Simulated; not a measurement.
# As2CaZn2, a composed functional: a self-consistent calculation at fixed positions

Program: an electronic-structure code (development build), plane waves with its own PAW datasets. The cell matches entry 7221219 of the Crystallography Open Database, at 1.000 times its volume per atom.

## Input

Lengths are in Å, energies in eV and positions fractional. Keys for the starting density, mixing and convergence are left out.

```yaml
crystal:
  lattice:
    - [4.161857, 0.0, 0.0]
    - [-2.080928, 3.604276, 0.0]
    - [0.0, 0.0, 7.009759]
  atoms:
    - { symbol: As, position: [0.3333, 0.6667, 0.2583] }
    - { symbol: As, position: [0.6667, 0.3333, 0.7417] }
    - { symbol: Ca, position: [0.0, 0.0, 0.0] }
    - { symbol: Zn, position: [0.3333, 0.6667, 0.6303] }
    - { symbol: Zn, position: [0.6667, 0.3333, 0.3697] }
kpoints:
  mp_grid: { grid: [3, 3, 2], shift: [0, 0, 0] }
magnetization:
  spin_polarized: false
scf:
  occupations: { method: fermi_dirac, width: 0.0148 }
hamiltonian:
  pseudopotentials: { kind: paw }
  xc:
    exchange: pbe
    correlation: pbe
    exx: { coeff: 0.236, omega: 0.127 }
basis:
  ecutwfc: 420
```

## Result

The hybrid ran on the mesh above. Its free energy and density were then corrected to a 5×5×3 mesh, by adding the change that a PBE run showed between the two meshes.

- Free energy: -18173.7703 eV per cell, -3634.7541 eV per atom (its zero depends on the PAW datasets)
- Valence electrons: 64
- k-points at the start of the run: 8
- Spin: not polarised

Electrons near each atom are the smooth valence density's integral over a sphere (radii in Å: As 1.40, Ca 1.40, Zn 1.40). The spheres may overlap, only waves up to 11 Å⁻¹ are summed, and the values aren't ionic charges.

| Atom | Electrons |
|---|---|
| As 1 | 14.33 |
| As 2 | 14.33 |
| Ca 3 | 8.40 |
| Zn 4 | 11.29 |
| Zn 5 | 11.29 |

Long-wave Fourier components of the smooth valence density, as its integral over the cell times exp(-iG·r), in electrons:

| h k l | d, Å | Re | Im |
|---|---|---|---|
| 0 0 1 | 7.010 | -7.90 | 0.00 |
| 0 1 0 | 3.604 | -14.1 | 0.00 |
| 1 0 0 | 3.604 | -14.1 | 0.00 |
| 1 -1 0 | 3.604 | -14.1 | 0.00 |
| 0 0 2 | 3.505 | -17.1 | 0.00 |
| 0 1 1 | 3.205 | 19.6 | 0.00 |
| 0 1 -1 | 3.205 | 5.13 | 0.00 |
| 1 0 1 | 3.205 | 5.13 | 0.00 |
| 1 0 -1 | 3.205 | 19.6 | 0.00 |
| 1 -1 1 | 3.205 | 19.6 | 0.00 |
| 1 -1 -1 | 3.205 | 5.14 | 0.00 |
| 0 1 2 | 2.513 | 25.6 | 0.00 |
| 0 1 -2 | 2.513 | 2.50 | 0.00 |
| 1 0 2 | 2.513 | 2.50 | 0.00 |

This state isn't known to be the ground state.
